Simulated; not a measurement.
# ZrCs2Cl6, PBE: a self-consistent calculation at fixed positions

Program: an electronic-structure code (development build), plane waves with its own PAW datasets. The cell matches entry 1010196 of the Crystallography Open Database, at 1.000 times its volume per atom.

## Input

Lengths are in Å, energies in eV and positions fractional. Keys for the starting density, mixing and convergence are left out.

```yaml
crystal:
  lattice:
    - [0.0, 5.204208, 5.204208]
    - [5.204208, 0.0, 5.204208]
    - [5.204208, 5.204208, 0.0]
  atoms:
    - { symbol: Zr, position: [0.0, 0.0, 0.0] }
    - { symbol: Cs, position: [0.25, 0.25, 0.25] }
    - { symbol: Cs, position: [0.75, 0.75, 0.75] }
    - { symbol: Cl, position: [0.765, 0.235, 0.235] }
    - { symbol: Cl, position: [0.235, 0.765, 0.235] }
    - { symbol: Cl, position: [0.235, 0.765, 0.765] }
    - { symbol: Cl, position: [0.765, 0.235, 0.765] }
    - { symbol: Cl, position: [0.235, 0.235, 0.765] }
    - { symbol: Cl, position: [0.765, 0.765, 0.235] }
kpoints:
  mp_grid: { grid: [3, 3, 3], shift: [0.0, 0.0, 0.0] }
magnetization:
  spin_polarized: false
scf:
  occupations: { method: fermi_dirac }
  lower_state_search: "off"
hamiltonian:
  pseudopotentials: { kind: paw }
  xc: pbe
basis:
  ecutwfc: 420
```

## Result

- Free energy: -22020.4517 eV per cell, -2446.7169 eV per atom (its zero depends on the PAW datasets)
- Energy extrapolated to zero smearing: -22020.4517 eV per cell
- Valence electrons: 72
- k-points at the start of the run: 4
- Spin: not polarised

Electrons near each atom are the smooth valence density's integral over a sphere (radii in Å: Zr 1.40, Cs 1.40, Cl 1.28). The spheres may overlap, only waves up to 11 Å⁻¹ are summed, and the values aren't ionic charges.

| Atom | Electrons |
|---|---|
| Zr 1 | 10.07 |
| Cs 2 | 6.69 |
| Cs 3 | 6.69 |
| Cl 4 | 6.26 |
| Cl 5 | 6.26 |
| Cl 6 | 6.26 |
| Cl 7 | 6.26 |
| Cl 8 | 6.26 |
| Cl 9 | 6.26 |

Long-wave Fourier components of the smooth valence density, as its integral over the cell times exp(-iG·r), in electrons:

| h k l | d, Å | Re | Im |
|---|---|---|---|
| 0 0 1 | 6.009 | 12.9 | 0.00 |
| 0 1 0 | 6.009 | 12.9 | 0.00 |
| 1 0 0 | 6.009 | 12.9 | 0.00 |
| 1 1 1 | 6.009 | 12.9 | 0.00 |
| 0 1 1 | 5.204 | 8.52 | 0.00 |
| 1 0 1 | 5.204 | 8.52 | 0.00 |
| 1 1 0 | 5.204 | 8.52 | 0.00 |
| 0 1 -1 | 3.680 | 6.86 | 0.00 |
| 1 0 -1 | 3.680 | 6.86 | 0.00 |
| 1 1 2 | 3.680 | 6.86 | 0.00 |
| 1 2 1 | 3.680 | 6.86 | 0.00 |
| 1 -1 0 | 3.680 | 6.86 | 0.00 |
| 2 1 1 | 3.680 | 6.86 | 0.00 |
| 0 1 2 | 3.138 | 5.37 | 0.00 |

This state isn't known to be the ground state.
